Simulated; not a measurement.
# Ru2K2O8, r2SCAN: a self-consistent calculation at fixed positions

Program: an electronic-structure code (development build), plane waves with its own PAW datasets. The cell matches entry 1008130 of the Crystallography Open Database, at 0.987 times its volume per atom.

## Input

Lengths are in Å, energies in eV and positions fractional. Keys for the starting density, mixing and convergence are left out.

```yaml
crystal:
  lattice:
    - [0.0, 5.583913, 0.0]
    - [5.583913, 0.0, 0.0]
    - [2.791956, 2.791956, -6.466448]
  atoms:
    - { symbol: Ru, position: [0.0, 0.0, 0.0] }
    - { symbol: Ru, position: [0.75, 0.25, 0.5] }
    - { symbol: K, position: [0.5, 0.5, 0.0] }
    - { symbol: K, position: [0.25, 0.75, 0.5] }
    - { symbol: O, position: [0.19, 0.317, 0.854] }
    - { symbol: O, position: [0.067, 0.206, 0.354] }
    - { symbol: O, position: [0.956, 0.829, 0.854] }
    - { symbol: O, position: [0.579, 0.44, 0.354] }
    - { symbol: O, position: [0.56, 0.933, 0.646] }
    - { symbol: O, position: [0.683, 0.044, 0.146] }
    - { symbol: O, position: [0.794, 0.421, 0.646] }
    - { symbol: O, position: [0.171, 0.81, 0.146] }
kpoints:
  mp_grid: { grid: [4, 4, 3], shift: [0.0, 0.0, 0.5] }
magnetization:
  spin_polarized: false
scf:
  occupations: { method: fermi_dirac, width: 0.0346 }
  lower_state_search: "off"
hamiltonian:
  pseudopotentials: { kind: paw }
  xc: r2scan
basis:
  ecutwfc: 500
```

## Result

- Free energy: -19408.0008 eV per cell, -1617.3334 eV per atom (its zero depends on the PAW datasets)
- Energy extrapolated to zero smearing: -19407.9725 eV per cell
- Valence electrons: 98
- k-points at the start of the run: 26
- Spin: not polarised

Electrons near each atom are the smooth valence density's integral over a sphere (radii in Å: Ru 1.40, K 1.40, O 0.95). The spheres may overlap, only waves up to 11 Å⁻¹ are summed, and the values aren't ionic charges.

| Atom | Electrons |
|---|---|
| Ru 1 | 16.45 |
| Ru 2 | 16.45 |
| K 3 | 7.85 |
| K 4 | 7.85 |
| O 5 | 5.60 |
| O 6 | 5.60 |
| O 7 | 5.60 |
| O 8 | 5.60 |
| O 9 | 5.60 |
| O 10 | 5.60 |
| O 11 | 5.60 |
| O 12 | 5.60 |

Long-wave Fourier components of the smooth valence density, as its integral over the cell times exp(-iG·r), in electrons:

| h k l | d, Å | Re | Im |
|---|---|---|---|
| 0 1 1 | 5.127 | 9.97 | 9.97 |
| 1 0 1 | 5.127 | 9.97 | -9.97 |
| 0 1 0 | 5.127 | 9.97 | -9.97 |
| 1 0 0 | 5.127 | 9.97 | 9.97 |
| 0 1 2 | 3.412 | 12.7 | -12.7 |
| 1 0 2 | 3.412 | 12.7 | 12.7 |
| 0 1 -1 | 3.412 | 12.7 | 12.7 |
| 1 0 -1 | 3.412 | 12.7 | -12.7 |
| 1 -1 1 | 3.370 | 32.1 | 0.00 |
| 1 -1 -1 | 3.370 | 32.1 | 0.00 |
| 1 1 0 | 3.370 | 32.1 | 0.00 |
| 1 1 2 | 3.370 | 32.1 | 0.00 |
| 0 0 2 | 3.233 | 21.0 | 0.00 |
| 0 2 1 | 2.792 | 11.8 | 0.00 |

This state isn't known to be the ground state.
